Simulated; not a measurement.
# Nb5Te4, r2SCAN: a self-consistent calculation at fixed positions

Program: an electronic-structure code (development build), plane waves with its own PAW datasets. The cell matches entry 1522884 of the Crystallography Open Database, at 0.976 times its volume per atom.

## Input

Lengths are in Å, energies in eV and positions fractional. Keys for the starting density, mixing and convergence are left out.

```yaml
crystal:
  lattice:
    - [0.0, 0.0, 3.689615]
    - [5.074535, -5.074535, 1.844807]
    - [5.074535, 5.074535, -1.844807]
  atoms:
    - { symbol: Nb, position: [0.0, 0.0, 0.0] }
    - { symbol: Nb, position: [0.38, 0.93, 0.69] }
    - { symbol: Nb, position: [0.31, 0.31, 0.93] }
    - { symbol: Nb, position: [0.62, 0.07, 0.31] }
    - { symbol: Nb, position: [0.69, 0.69, 0.07] }
    - { symbol: Te, position: [0.28, 0.78, 0.34] }
    - { symbol: Te, position: [0.06, 0.66, 0.78] }
    - { symbol: Te, position: [0.72, 0.22, 0.66] }
    - { symbol: Te, position: [0.94, 0.34, 0.22] }
kpoints:
  mp_grid: { grid: [5, 3, 3], shift: [0.5, 0.5, 0.5] }
magnetization:
  spin_polarized: false
scf:
  occupations: { method: gaussian, width: 0.2648 }
  lower_state_search: "off"
hamiltonian:
  pseudopotentials: { kind: paw }
  xc: r2scan
basis:
  ecutwfc: 500
```

## Result

- Free energy: -50801.2045 eV per cell, -5644.5783 eV per atom (its zero depends on the PAW datasets)
- Energy extrapolated to zero smearing: -50801.1233 eV per cell
- Valence electrons: 129
- k-points at the start of the run: 23
- Spin: not polarised

Electrons near each atom are the smooth valence density's integral over a sphere (radii in Å: Nb 1.40, Te 1.40). The spheres may overlap, only waves up to 11 Å⁻¹ are summed, and the values aren't ionic charges.

| Atom | Electrons |
|---|---|
| Nb 1 | 11.51 |
| Nb 2 | 11.49 |
| Nb 3 | 11.49 |
| Nb 4 | 11.49 |
| Nb 5 | 11.49 |
| Te 6 | 14.42 |
| Te 7 | 14.42 |
| Te 8 | 14.42 |
| Te 9 | 14.42 |

Long-wave Fourier components of the smooth valence density, as its integral over the cell times exp(-iG·r), in electrons:

| h k l | d, Å | Re | Im |
|---|---|---|---|
| 0 1 0 | 7.176 | 13.8 | 0.00 |
| 0 0 1 | 7.176 | 13.8 | 0.00 |
| 0 1 1 | 5.074 | -8.47 | 0.00 |
| 0 1 -1 | 5.074 | -8.47 | 0.00 |
| 0 2 0 | 3.588 | -22.5 | 0.00 |
| 0 0 2 | 3.588 | -22.5 | 0.00 |
| 1 0 -1 | 3.468 | 6.10 | 0.00 |
| 1 1 0 | 3.468 | 6.11 | 0.00 |
| 1 1 -1 | 3.468 | 6.10 | 0.00 |
| 1 0 0 | 3.468 | 6.11 | 0.00 |
| 0 2 1 | 3.209 | 11.8 | 0.00 |
| 0 1 2 | 3.209 | -6.47 | 0.00 |
| 0 2 -1 | 3.209 | -6.47 | 0.00 |
| 0 1 -2 | 3.209 | 11.8 | 0.00 |

This state isn't known to be the ground state.
